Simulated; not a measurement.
# PtRb2I6, PBE: a self-consistent calculation at fixed positions

Program: an electronic-structure code (development build), plane waves with its own PAW datasets. The cell is a known structure type with other elements put in, then strained and with its atoms displaced. It was generated, and needn't be a real material.

## Input

Lengths are in Å, energies in eV and positions fractional. Keys for the starting density, mixing and convergence are left out.

```yaml
crystal:
  lattice:
    - [-0.00267, 5.672313, 5.664459]
    - [5.666958, 0.000815, 5.660973]
    - [5.670565, 5.672435, -0.002792]
  atoms:
    - { symbol: Pt, position: [0.987073, 0.007807, 0.99628] }
    - { symbol: Rb, position: [0.245076, 0.247734, 0.254046] }
    - { symbol: Rb, position: [0.770224, 0.747659, 0.753987] }
    - { symbol: I, position: [0.769631, 0.241058, 0.214256] }
    - { symbol: I, position: [0.234487, 0.779265, 0.219174] }
    - { symbol: I, position: [0.226268, 0.787797, 0.767169] }
    - { symbol: I, position: [0.780841, 0.212899, 0.775625] }
    - { symbol: I, position: [0.243504, 0.215798, 0.786947] }
    - { symbol: I, position: [0.783012, 0.752378, 0.230915] }
kpoints:
  mp_grid: { grid: [3, 3, 3], shift: [0.5, 0.5, 0.0] }
magnetization:
  spin_polarized: false
scf:
  occupations: { method: fermi_dirac }
  lower_state_search: "off"
hamiltonian:
  pseudopotentials: { kind: paw }
  xc: pbe
basis:
  ecutwfc: 420
```

## Result

- Free energy: -64141.2518 eV per cell, -7126.8058 eV per atom (its zero depends on the PAW datasets)
- Energy extrapolated to zero smearing: -64141.2475 eV per cell
- Valence electrons: 138
- k-points at the start of the run: 14
- Spin: not polarised

Electrons near each atom are the smooth valence density's integral over a sphere (radii in Å: Pt 1.40, Rb 1.40, I 1.40). The spheres may overlap, only waves up to 11 Å⁻¹ are summed, and the values aren't ionic charges.

| Atom | Electrons |
|---|---|
| Pt 1 | 17.30 |
| Rb 2 | 7.43 |
| Rb 3 | 7.44 |
| I 4 | 15.16 |
| I 5 | 15.13 |
| I 6 | 15.17 |
| I 7 | 15.25 |
| I 8 | 15.13 |
| I 9 | 15.13 |

Long-wave Fourier components of the smooth valence density, as the integral over the cell of the density times exp(-iG·r), in electrons:

| h k l | d, Å | Re | Im |
|---|---|---|---|
| 0 0 1 | 6.548 | 31.5 | 0.43 |
| 1 0 0 | 6.548 | 29.2 | 0.73 |
| 1 1 1 | 6.544 | 25.4 | 0.71 |
| 0 1 0 | 6.543 | 30.0 | -0.66 |
| 1 0 1 | 5.672 | 31.4 | 1.55 |
| 0 1 1 | 5.670 | 31.6 | 3.08 |
| 1 1 0 | 5.664 | 31.1 | -2.42 |
| 1 1 2 | 4.010 | 1.41 | -3.36 |
| 1 -1 0 | 4.010 | 1.43 | -4.23 |
| 1 0 -1 | 4.010 | 1.47 | 0.67 |
| 2 1 1 | 4.008 | 0.43 | 4.83 |
| 0 1 -1 | 4.008 | 2.15 | -8.09 |
| 1 2 1 | 4.005 | 1.01 | 1.13 |
| 1 0 2 | 3.420 | 9.66 | 1.32 |

This state isn't known to be the ground state.
